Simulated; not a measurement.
# BeAu, a composed functional: a self-consistent calculation at fixed positions

Program: an electronic-structure code (development build), plane waves with its own PAW datasets. The cell is a known structure type with other elements put in, at an estimated volume. It was generated, and needn't be a real material.

## Input

Lengths are in Å, energies in eV and positions fractional. Keys for the starting density, mixing and convergence are left out.

```yaml
crystal:
  lattice:
    - [0.0, 2.310974, 2.310974]
    - [2.310974, 0.0, 2.310974]
    - [2.310974, 2.310974, 0.0]
  atoms:
    - { symbol: Be, position: [0.5, 0.5, 0.5] }
    - { symbol: Au, position: [0.0, 0.0, 0.0] }
kpoints:
  mp_grid: { grid: [4, 4, 4], shift: [0, 0, 0] }
magnetization:
  spin_polarized: false
scf:
  occupations: { method: fermi_dirac }
hamiltonian:
  pseudopotentials: { kind: paw }
  xc:
    exchange: pbe
    correlation: pbe
    exx: { coeff: 0.261, omega: 0.228 }
basis:
  ecutwfc: 420
```

## Result

The hybrid ran on the mesh above. Its free energy and density were then corrected to a 7×7×7 mesh, by adding the change that a PBE run showed between the two meshes.

- Free energy: -13244.6799 eV per cell, -6622.3399 eV per atom (its zero depends on the PAW datasets)
- Valence electrons: 21
- k-points at the start of the run: 8
- Spin: not polarised

Electrons near each atom are the smooth valence density's integral over a sphere (radii in Å: Be 1.31, Au 1.40). The spheres may overlap, only waves up to 11 Å⁻¹ are summed, and the values aren't ionic charges.

| Atom | Electrons |
|---|---|
| Be 1 | 2.50 |
| Au 2 | 18.18 |

Long-wave Fourier components of the smooth valence density, as its integral over the cell times exp(-iG·r), in electrons:

| h k l | d, Å | Re | Im |
|---|---|---|---|
| 0 0 1 | 2.668 | 10.1 | 0.00 |
| 0 1 0 | 2.668 | 10.1 | 0.00 |
| 1 0 0 | 2.668 | 10.1 | 0.00 |
| 1 1 1 | 2.668 | 10.1 | 0.00 |
| 0 1 1 | 2.311 | 8.91 | 0.00 |
| 1 0 1 | 2.311 | 8.91 | 0.00 |
| 1 1 0 | 2.311 | 8.91 | 0.00 |
| 1 1 2 | 1.634 | 4.63 | 0.00 |
| 1 2 1 | 1.634 | 4.63 | 0.00 |
| 1 -1 0 | 1.634 | 4.63 | 0.00 |
| 2 1 1 | 1.634 | 4.63 | 0.00 |
| 0 1 -1 | 1.634 | 4.63 | 0.00 |
| 1 0 -1 | 1.634 | 4.63 | 0.00 |
| 0 1 2 | 1.394 | 3.07 | 0.00 |

This state isn't known to be the ground state.
